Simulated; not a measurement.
# BaMg2Li2Sb2, r2SCAN: a self-consistent calculation at fixed positions

Program: an electronic-structure code (development build), plane waves with its own PAW datasets. The cell is a known structure type with other elements put in, at an estimated volume. It was generated, and needn't be a real material.

## Input

Lengths are in Å, energies in eV and positions fractional. Keys for the starting density, mixing and convergence are left out.

```yaml
crystal:
  lattice:
    - [4.851487, 0.0, 0.0]
    - [-2.425744, 4.201512, 0.0]
    - [0.0, -2.801005, 9.175735]
  atoms:
    - { symbol: Ba, position: [0.0, 0.0, 0.0] }
    - { symbol: Mg, position: [0.86435, 0.7287, 0.59305] }
    - { symbol: Mg, position: [0.13565, 0.2713, 0.40695] }
    - { symbol: Li, position: [0.4296, 0.8592, 0.2888] }
    - { symbol: Li, position: [0.5704, 0.1408, 0.7112] }
    - { symbol: Sb, position: [0.75706, 0.51412, 0.27118] }
    - { symbol: Sb, position: [0.24294, 0.48588, 0.72882] }
kpoints:
  mp_grid: { grid: [4, 5, 2], shift: [0.0, 0.0, 0.0] }
magnetization:
  spin_polarized: false
scf:
  occupations: { method: methfessel_paxton, width: 0.0157 }
  lower_state_search: "off"
hamiltonian:
  pseudopotentials: { kind: paw }
  xc: r2scan
basis:
  ecutwfc: 500
```

## Result

- Free energy: -23230.0383 eV per cell, -3318.5769 eV per atom (its zero depends on the PAW datasets)
- Energy extrapolated to zero smearing: -23230.0383 eV per cell
- Valence electrons: 66
- k-points at the start of the run: 22
- Spin: not polarised

Electrons near each atom are the smooth valence density's integral over a sphere (radii in Å: Ba 1.40, Mg 1.40, Li 1.40, Sb 1.40). The spheres may overlap, only waves up to 11 Å⁻¹ are summed, and the values aren't ionic charges.

| Atom | Electrons |
|---|---|
| Ba 1 | 7.36 |
| Mg 2 | 8.81 |
| Mg 3 | 8.81 |
| Li 4 | 2.68 |
| Li 5 | 2.68 |
| Sb 6 | 13.18 |
| Sb 7 | 13.18 |

Long-wave Fourier components of the smooth valence density, as its integral over the cell times exp(-iG·r), in electrons:

| h k l | d, Å | Re | Im |
|---|---|---|---|
| 0 0 1 | 9.176 | -12.2 | 0.00 |
| 0 0 2 | 4.588 | -14.3 | 0.00 |
| 0 1 -1 | 4.153 | 12.9 | 0.00 |
| 1 -1 0 | 4.153 | 12.9 | 0.00 |
| 1 0 0 | 4.153 | 12.9 | 0.00 |
| 0 1 0 | 4.019 | -16.1 | 0.00 |
| 1 -1 1 | 4.019 | -16.0 | 0.00 |
| 1 0 -1 | 4.019 | -16.0 | 0.00 |
| 0 1 -2 | 3.586 | 9.24 | 0.00 |
| 1 0 1 | 3.586 | 9.24 | 0.00 |
| 1 -1 -1 | 3.586 | 9.18 | 0.00 |
| 0 1 1 | 3.340 | 4.20 | 0.00 |
| 1 0 -2 | 3.340 | 4.20 | 0.00 |
| 1 -1 2 | 3.340 | 4.16 | 0.00 |

This state isn't known to be the ground state.
